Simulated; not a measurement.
# Cs2YBr6Na, PBE: a self-consistent calculation at fixed positions

Program: an electronic-structure code (development build), plane waves with its own PAW datasets. The cell is a known structure type with other elements put in, at an estimated volume. It was generated, and needn't be a real material.

## Input

Lengths are in Å, energies in eV and positions fractional. Keys for the starting density, mixing and convergence are left out.

```yaml
crystal:
  lattice:
    - [0.0, 5.511198, 5.511198]
    - [5.511198, 0.0, 5.511198]
    - [5.511198, 5.511198, 0.0]
  atoms:
    - { symbol: Cs, position: [0.25, 0.25, 0.25] }
    - { symbol: Cs, position: [0.75, 0.75, 0.75] }
    - { symbol: "Y", position: [0.0, 0.0, 0.0] }
    - { symbol: Br, position: [0.7561, 0.2439, 0.2439] }
    - { symbol: Br, position: [0.2439, 0.7561, 0.2439] }
    - { symbol: Br, position: [0.2439, 0.7561, 0.7561] }
    - { symbol: Br, position: [0.7561, 0.2439, 0.7561] }
    - { symbol: Br, position: [0.2439, 0.2439, 0.7561] }
    - { symbol: Br, position: [0.7561, 0.7561, 0.2439] }
    - { symbol: Na, position: [0.5, 0.5, 0.5] }
kpoints:
  mp_grid: { grid: [3, 3, 3], shift: [0.0, 0.0, 0.0] }
magnetization:
  spin_polarized: false
scf:
  occupations: { method: fermi_dirac }
  lower_state_search: "off"
hamiltonian:
  pseudopotentials: { kind: paw }
  xc: pbe
basis:
  ecutwfc: 420
```

## Result

- Free energy: -33393.9023 eV per cell, -3339.3902 eV per atom (its zero depends on the PAW datasets)
- Energy extrapolated to zero smearing: -33393.9023 eV per cell
- Valence electrons: 80
- k-points at the start of the run: 4
- Spin: not polarised

Electrons near each atom are the smooth valence density's integral over a sphere (radii in Å: Cs 1.40, Y 1.40, Br 1.40, Na 1.40). The spheres may overlap, only waves up to 11 Å⁻¹ are summed, and the values aren't ionic charges.

| Atom | Electrons |
|---|---|
| Cs 1 | 6.68 |
| Cs 2 | 6.68 |
| Y 3 | 8.96 |
| Br 4 | 6.16 |
| Br 5 | 6.16 |
| Br 6 | 6.16 |
| Br 7 | 6.16 |
| Br 8 | 6.16 |
| Br 9 | 6.16 |
| Na 10 | 8.32 |

Long-wave Fourier components of the smooth valence density, as its integral over the cell times exp(-iG·r), in electrons:

| h k l | d, Å | Re | Im |
|---|---|---|---|
| 0 0 1 | 6.364 | 2.08 | 0.00 |
| 0 1 0 | 6.364 | 2.08 | 0.00 |
| 1 0 0 | 6.364 | 2.08 | 0.00 |
| 1 1 1 | 6.364 | 2.08 | 0.00 |
| 0 1 1 | 5.511 | 14.8 | 0.00 |
| 1 0 1 | 5.511 | 14.8 | 0.00 |
| 1 1 0 | 5.511 | 14.8 | 0.00 |
| 0 1 -1 | 3.897 | 14.5 | 0.00 |
| 1 0 -1 | 3.897 | 14.5 | 0.00 |
| 1 1 2 | 3.897 | 14.5 | 0.00 |
| 1 2 1 | 3.897 | 14.5 | 0.00 |
| 1 -1 0 | 3.897 | 14.5 | 0.00 |
| 2 1 1 | 3.897 | 14.5 | 0.00 |
| 0 1 2 | 3.323 | -1.36 | 0.00 |

This state isn't known to be the ground state.
